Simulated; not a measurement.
# Mg2Si2Ce, HSE06: a self-consistent calculation at fixed positions

Program: an electronic-structure code (development build), plane waves with its own PAW datasets. The cell is strained, with displaced atoms. It was generated, and needn't be a real material.

## Input

Lengths are in Å, energies in eV and positions fractional. Keys for the starting density, mixing and convergence are left out.

```yaml
crystal:
  lattice:
    - [4.366443, 0.010065, 0.095209]
    - [0.010065, 4.384945, -0.014946]
    - [0.129148, -0.020274, 5.708915]
  atoms:
    - { symbol: Mg, position: [0.984772, 0.521325, 0.488616] }
    - { symbol: Mg, position: [0.526744, 0.018665, 0.501718] }
    - { symbol: Si, position: [0.474263, 0.496875, 0.226898] }
    - { symbol: Si, position: [0.494195, 0.517067, 0.777004] }
    - { symbol: Ce, position: [0.01397, 0.010868, 0.984684] }
kpoints:
  mp_grid: { grid: [3, 3, 2], shift: [0, 0, 0] }
magnetization:
  spin_polarized: false
scf:
  occupations: { method: fermi_dirac, width: 0.0178 }
hamiltonian:
  pseudopotentials: { kind: paw }
  xc: hse06
basis:
  ecutwfc: 420
```

## Result

The hybrid ran on the mesh above. Its free energy and density were then corrected to a 4×4×3 mesh, by adding the change that a PBE run showed between the two meshes.

- Free energy: -11700.5306 eV per cell, -2340.1061 eV per atom (its zero depends on the PAW datasets)
- Valence electrons: 40
- k-points at the start of the run: 10
- Spin: not polarised

Electrons near each atom are the smooth valence density's integral over a sphere (radii in Å: Mg 1.40, Si 1.40, Ce 1.40). The spheres may overlap, only waves up to 11 Å⁻¹ are summed, and the values aren't ionic charges.

| Atom | Electrons |
|---|---|
| Mg 1 | 9.09 |
| Mg 2 | 9.07 |
| Si 3 | 3.30 |
| Si 4 | 3.28 |
| Ce 5 | 9.14 |

Long-wave Fourier components of the smooth valence density, as its integral over the cell times exp(-iG·r), in electrons:

| h k l | d, Å | Re | Im |
|---|---|---|---|
| 0 0 1 | 5.705 | -7.94 | 0.30 |
| 0 1 0 | 4.385 | 2.75 | -0.17 |
| 1 0 0 | 4.363 | 2.81 | 1.05 |
| 1 0 1 | 3.542 | 4.95 | -2.65 |
| 0 1 -1 | 3.489 | 5.10 | -1.66 |
| 0 1 1 | 3.465 | 4.87 | 0.70 |
| 1 0 -1 | 3.394 | 4.89 | -2.40 |
| 1 1 0 | 3.100 | -7.14 | 1.69 |
| 1 -1 0 | 3.085 | -7.24 | -1.06 |
| 0 0 2 | 2.852 | 15.9 | 1.67 |
| 1 -1 1 | 2.756 | 17.3 | 1.92 |
| 1 1 1 | 2.755 | 17.5 | -1.98 |
| 1 1 -1 | 2.694 | 16.7 | -3.46 |
| 1 -1 -1 | 2.673 | 17.0 | 0.42 |

This state isn't known to be the ground state.
